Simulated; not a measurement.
# V4Ge2O8, PBE +U: a self-consistent calculation at fixed positions

Program: an electronic-structure code (development build), plane waves with its own PAW datasets. The cell is a known structure type with other elements put in, at an estimated volume. It was generated, and needn't be a real material.

## Input

Lengths are in Å, energies in eV and positions fractional. Keys for the starting density, mixing and convergence are left out.

```yaml
crystal:
  lattice:
    - [5.28051787, 0.0, 0.0]
    - [0.0, 9.30663673, 0.0]
    - [0.0, 0.0, 2.96439512]
  atoms:
    - { symbol: V, position: [0.0622, 0.3222, 0.5] }
    - { symbol: V, position: [0.9378, 0.6778, 0.5] }
    - { symbol: V, position: [0.5622, 0.1778, 0.5] }
    - { symbol: V, position: [0.4378, 0.8222, 0.5] }
    - { symbol: Ge, position: [0.0, 0.0, 0.0] }
    - { symbol: Ge, position: [0.5, 0.5, 0.0] }
    - { symbol: O, position: [0.2295, 0.0433, 0.5] }
    - { symbol: O, position: [0.7705, 0.9567, 0.5] }
    - { symbol: O, position: [0.7295, 0.4567, 0.5] }
    - { symbol: O, position: [0.2705, 0.5433, 0.5] }
    - { symbol: O, position: [0.3722, 0.3141, 0.0] }
    - { symbol: O, position: [0.6278, 0.6859, 0.0] }
    - { symbol: O, position: [0.8722, 0.1859, 0.0] }
    - { symbol: O, position: [0.1278, 0.8141, 0.0] }
kpoints:
  mp_grid: { grid: [4, 2, 6], shift: [0.5, 0.5, 0.0] }
magnetization:
  spin_polarized: true
scf:
  occupations: { method: methfessel_paxton, width: 0.0149 }
hamiltonian:
  pseudopotentials: { kind: paw }
  xc: pbe
  hubbard:
    projectors: all-electron-ortho-atomic
    sites: [{ species: V, l: d, u: 2.61, j: 0.81 }]
basis:
  ecutwfc: 420
```

## Result

- Free energy: -24777.2791 eV per cell, -1769.8057 eV per atom (its zero depends on the PAW datasets)
- Energy extrapolated to zero smearing: -24777.2791 eV per cell
- Valence electrons: 128
- k-points at the start of the run: 24 (the crystal's symmetry wasn't imposed)
- Spin: collinear
- Total spin moment of the cell: about 0.0 μB

Electrons near each atom are the smooth valence density's integral over a sphere (radii in Å: V 1.40, Ge 1.40, O 0.95). The spheres may overlap, only waves up to 11 Å⁻¹ are summed, and the values aren't ionic charges. The spin moments are the program's own, from other spheres that don't overlap.

| Atom | Electrons | Spin moment, μB |
|---|---|---|
| V 1 | 12.12 | 2.20 |
| V 2 | 12.12 | -2.20 |
| V 3 | 12.12 | -2.20 |
| V 4 | 12.12 | 2.20 |
| Ge 5 | 14.31 | 0.00 |
| Ge 6 | 14.31 | 0.00 |
| O 7 | 5.75 | 0.00 |
| O 8 | 5.75 | 0.00 |
| O 9 | 5.75 | 0.00 |
| O 10 | 5.75 | 0.00 |
| O 11 | 5.77 | 0.01 |
| O 12 | 5.77 | -0.01 |
| O 13 | 5.77 | -0.01 |
| O 14 | 5.77 | 0.01 |

Long-wave Fourier components of the smooth valence density, as its integral over the cell times exp(-iG·r), in electrons:

| h k l | d, Å | Re | Im |
|---|---|---|---|
| 0 2 0 | 4.653 | 0.61 | 0.00 |
| 1 1 0 | 4.593 | 14.4 | 0.00 |
| 1 -1 0 | 4.593 | 14.4 | 0.00 |
| 1 2 0 | 3.491 | 11.1 | 0.00 |
| 1 -2 0 | 3.491 | -11.1 | 0.00 |
| 0 0 1 | 2.964 | -14.4 | 0.00 |
| 1 3 0 | 2.675 | 36.3 | 0.00 |
| 1 -3 0 | 2.675 | 36.3 | 0.00 |
| 2 0 0 | 2.640 | 23.2 | 0.00 |
| 2 1 0 | 2.540 | -5.32 | 0.00 |
| 2 -1 0 | 2.540 | 5.32 | 0.00 |
| 0 2 1 | 2.500 | 10.7 | 0.00 |
| 0 2 -1 | 2.500 | 10.7 | 0.00 |
| 1 1 1 | 2.491 | 31.2 | 0.00 |

This state isn't known to be the ground state.
